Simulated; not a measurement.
# As16Ca8Zn16, a composed functional: a self-consistent calculation at fixed positions

Program: an electronic-structure code (development build), plane waves with its own PAW datasets. The cell is a slab in vacuum. It was generated, and needn't be a real material.

## Input

Lengths are in Å, energies in eV and positions fractional. Keys for the starting density, mixing and convergence are left out.

```yaml
crystal:
  lattice:
    - [7.994251, 0.0, 0.0]
    - [1.125501, -3.957882, 0.0]
    - [0.0, 0.0, 40.46246563]
  atoms:
    - { symbol: As, position: [0.18698, 0.534783, 0.22424146] }
    - { symbol: As, position: [0.978829, 0.098538, 0.29582151] }
    - { symbol: As, position: [0.787304, 0.661701, 0.37687937] }
    - { symbol: As, position: [0.5506, 0.321404, 0.45258812] }
    - { symbol: As, position: [0.361444, 0.907231, 0.52738113] }
    - { symbol: As, position: [0.161984, 0.449192, 0.6100023] }
    - { symbol: As, position: [0.938183, 0.09245, 0.68288912] }
    - { symbol: As, position: [0.700657, 0.70034, 0.7589449] }
    - { symbol: As, position: [0.704625, 0.326079, 0.21007123] }
    - { symbol: As, position: [0.487247, 0.812651, 0.28265004] }
    - { symbol: As, position: [0.303753, 0.415009, 0.35889345] }
    - { symbol: As, position: [0.105273, 0.059362, 0.43779108] }
    - { symbol: As, position: [0.864926, 0.623881, 0.5125542] }
    - { symbol: As, position: [0.64357, 0.264768, 0.58503919] }
    - { symbol: As, position: [0.482055, 0.81666, 0.66382225] }
    - { symbol: As, position: [0.251829, 0.422692, 0.74364972] }
    - { symbol: Ca, position: [0.825083, 0.703865, 0.25396837] }
    - { symbol: Ca, position: [0.616616, 0.278381, 0.33219684] }
    - { symbol: Ca, position: [0.410569, 0.937811, 0.40381757] }
    - { symbol: Ca, position: [0.22012, 0.484737, 0.48125982] }
    - { symbol: Ca, position: [0.00838, 0.123559, 0.55791419] }
    - { symbol: Ca, position: [0.78556, 0.637149, 0.63748845] }
    - { symbol: Ca, position: [0.588792, 0.262743, 0.71586635] }
    - { symbol: Ca, position: [0.378108, 0.819264, 0.78992877] }
    - { symbol: Zn, position: [0.507081, 0.344133, 0.2485105] }
    - { symbol: Zn, position: [0.269907, 0.939994, 0.32696977] }
    - { symbol: Zn, position: [0.051006, 0.595909, 0.40713514] }
    - { symbol: Zn, position: [0.84571, 0.14646, 0.48009087] }
    - { symbol: Zn, position: [0.639879, 0.779955, 0.54740026] }
    - { symbol: Zn, position: [0.468682, 0.293823, 0.63314888] }
    - { symbol: Zn, position: [0.256524, 0.909913, 0.71188295] }
    - { symbol: Zn, position: [0.039398, 0.464385, 0.78257217] }
    - { symbol: Zn, position: [0.215259, 0.995232, 0.25834447] }
    - { symbol: Zn, position: [0.985447, 0.553047, 0.33685438] }
    - { symbol: Zn, position: [0.768117, 0.140943, 0.41342324] }
    - { symbol: Zn, position: [0.557083, 0.834124, 0.48451512] }
    - { symbol: Zn, position: [0.380622, 0.344835, 0.56153063] }
    - { symbol: Zn, position: [0.170078, 0.9544, 0.63760966] }
    - { symbol: Zn, position: [0.935872, 0.611299, 0.71248237] }
    - { symbol: Zn, position: [0.74001, 0.224958, 0.7866469] }
kpoints:
  mp_grid: { grid: [3, 5, 1], shift: [0.5, 0.0, 0.0] }
magnetization:
  spin_polarized: false
scf:
  occupations: { method: fermi_dirac }
  lower_state_search: "off"
hamiltonian:
  pseudopotentials: { kind: paw }
  xc: { exchange: r2scan, correlation: pbe }
efield:
  axis: 3
  dipole_correction: true
basis:
  ecutwfc: 500
```

## Result

- Free energy: -145619.4317 eV per cell, -3640.4858 eV per atom (its zero depends on the PAW datasets)
- Energy extrapolated to zero smearing: -145619.2538 eV per cell
- Valence electrons: 512
- k-points at the start of the run: 8
- Spin: not polarised

Electrons near each atom are the smooth valence density's integral over a sphere (radii in Å: As 1.40, Ca 1.40, Zn 1.40). The spheres may overlap, only waves up to 11 Å⁻¹ are summed, and the values aren't ionic charges.

| Atom | Electrons |
|---|---|
| As 1 | 13.94 |
| As 2 | 14.29 |
| As 3 | 14.48 |
| As 4 | 14.48 |
| As 5 | 14.56 |
| As 6 | 14.41 |
| As 7 | 14.38 |
| As 8 | 14.45 |
| As 9 | 14.00 |
| As 10 | 14.45 |
| As 11 | 14.43 |
| As 12 | 14.38 |
| As 13 | 14.49 |
| As 14 | 14.46 |
| As 15 | 14.46 |
| As 16 | 14.46 |
| Ca 17 | 8.54 |
| Ca 18 | 8.49 |
| Ca 19 | 8.56 |
| Ca 20 | 8.50 |
| Ca 21 | 8.41 |
| Ca 22 | 8.53 |
| Ca 23 | 8.53 |
| Ca 24 | 8.42 |
| Zn 25 | 11.60 |
| Zn 26 | 11.44 |
| Zn 27 | 11.42 |
| Zn 28 | 11.36 |
| Zn 29 | 11.70 |
| Zn 30 | 11.55 |
| Zn 31 | 11.31 |
| Zn 32 | 11.16 |
| Zn 33 | 11.57 |
| Zn 34 | 11.40 |
| Zn 35 | 11.39 |
| Zn 36 | 11.58 |
| Zn 37 | 11.57 |
| Zn 38 | 11.44 |
| Zn 39 | 11.37 |
| Zn 40 | 11.31 |

Long-wave Fourier components of the smooth valence density, as its integral over the cell times exp(-iG·r), in electrons:

| h k l | d, Å | Re | Im |
|---|---|---|---|
| 0 0 1 | 40.462 | -251 | 4.37 |
| 0 0 2 | 20.231 | -84.3 | 5.00 |
| 0 0 3 | 13.488 | 39.9 | -6.21 |
| 0 0 4 | 10.116 | 73.2 | -1.28 |
| 0 0 5 | 8.092 | 4.65 | -3.64 |
| 1 0 0 | 7.689 | -12.3 | -2.55 |
| 1 0 1 | 7.554 | 6.49 | -2.98 |
| 1 0 -1 | 7.554 | 13.7 | 4.48 |
| 1 0 2 | 7.188 | -15.2 | 34.9 |
| 1 0 -2 | 7.188 | -5.13 | -5.42 |
| 0 0 6 | 6.744 | -39.2 | 6.46 |
| 1 0 3 | 6.680 | 29.4 | -57.8 |
| 1 0 -3 | 6.680 | -0.97 | -0.94 |
| 1 0 4 | 6.122 | -17.8 | 26.0 |

This state isn't known to be the ground state.
